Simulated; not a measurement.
# Si6Co6Mg, a composed functional: a self-consistent calculation at fixed positions

Program: an electronic-structure code (development build), plane waves with its own PAW datasets. The cell is a known structure type with other elements put in, then strained and with its atoms displaced. It was generated, and needn't be a real material.

## Input

Lengths are in Å, energies in eV and positions fractional. Keys for the starting density, mixing and convergence are left out.

```yaml
crystal:
  lattice:
    - [5.015295, 0.129414, -0.074055]
    - [-2.395572, 4.493571, 0.031253]
    - [-0.113101, -0.010183, 7.084341]
  atoms:
    - { symbol: Si, position: [0.341059, 0.677725, 0.000215] }
    - { symbol: Si, position: [0.674208, 0.335826, 0.005749] }
    - { symbol: Co, position: [0.025367, 0.519967, 0.237971] }
    - { symbol: Co, position: [0.498469, 0.991332, 0.237657] }
    - { symbol: Co, position: [0.517351, 0.519367, 0.257834] }
    - { symbol: Co, position: [0.509253, 0.998791, 0.752396] }
    - { symbol: Co, position: [0.012057, 0.502803, 0.749726] }
    - { symbol: Co, position: [0.485797, 0.50198, 0.754314] }
    - { symbol: Si, position: [0.964537, 0.999605, 0.341265] }
    - { symbol: Si, position: [0.992029, 0.005091, 0.670396] }
    - { symbol: Mg, position: [0.019772, 0.013689, 0.009329] }
    - { symbol: Si, position: [0.31283, 0.664921, 0.505029] }
    - { symbol: Si, position: [0.643638, 0.299995, 0.504443] }
kpoints:
  mp_grid: { grid: [4, 4, 3], shift: [0.0, 0.0, 0.0] }
magnetization:
  spin_polarized: false
scf:
  occupations: { method: gaussian, width: 0.0519 }
  lower_state_search: "off"
hamiltonian:
  pseudopotentials: { kind: paw }
  xc: { exchange: b88, correlation: vwn5 }
basis:
  ecutwfc: 420
```

## Result

- Free energy: -36836.9087 eV per cell, -2833.6084 eV per atom (its zero depends on the PAW datasets)
- Energy extrapolated to zero smearing: -36836.9013 eV per cell
- Valence electrons: 136
- k-points at the start of the run: 26
- Spin: not polarised

Electrons near each atom are the smooth valence density's integral over a sphere (radii in Å: Si 1.40, Co 1.39, Mg 1.40). The spheres may overlap, only waves up to 11 Å⁻¹ are summed, and the values aren't ionic charges.

| Atom | Electrons |
|---|---|
| Si 1 | 4.15 |
| Si 2 | 3.90 |
| Co 3 | 17.28 |
| Co 4 | 17.35 |
| Co 5 | 17.28 |
| Co 6 | 17.34 |
| Co 7 | 17.28 |
| Co 8 | 17.32 |
| Si 9 | 3.51 |
| Si 10 | 3.52 |
| Mg 11 | 9.20 |
| Si 12 | 3.92 |
| Si 13 | 3.75 |

Long-wave Fourier components of the smooth valence density, as its integral over the cell times exp(-iG·r), in electrons:

| h k l | d, Å | Re | Im |
|---|---|---|---|
| 0 0 1 | 7.082 | 8.20 | -0.25 |
| 0 1 0 | 4.554 | -20.7 | 4.16 |
| 1 0 0 | 4.485 | -21.5 | -3.09 |
| 1 -1 0 | 4.298 | -21.5 | 4.95 |
| 1 0 -1 | 3.838 | 4.94 | -0.93 |
| 0 1 -1 | 3.833 | 2.51 | 0.31 |
| 0 1 1 | 3.828 | 9.87 | -0.90 |
| 1 0 1 | 3.742 | 6.83 | -1.42 |
| 1 -1 -1 | 3.717 | 5.21 | 0.11 |
| 1 -1 1 | 3.634 | 1.71 | -0.87 |
| 0 0 2 | 3.541 | -69.2 | -2.88 |
| 1 0 -2 | 2.818 | 29.2 | 3.87 |
| 0 1 -2 | 2.797 | 28.5 | -2.53 |
| 0 1 2 | 2.793 | 28.5 | -6.90 |

This state isn't known to be the ground state.
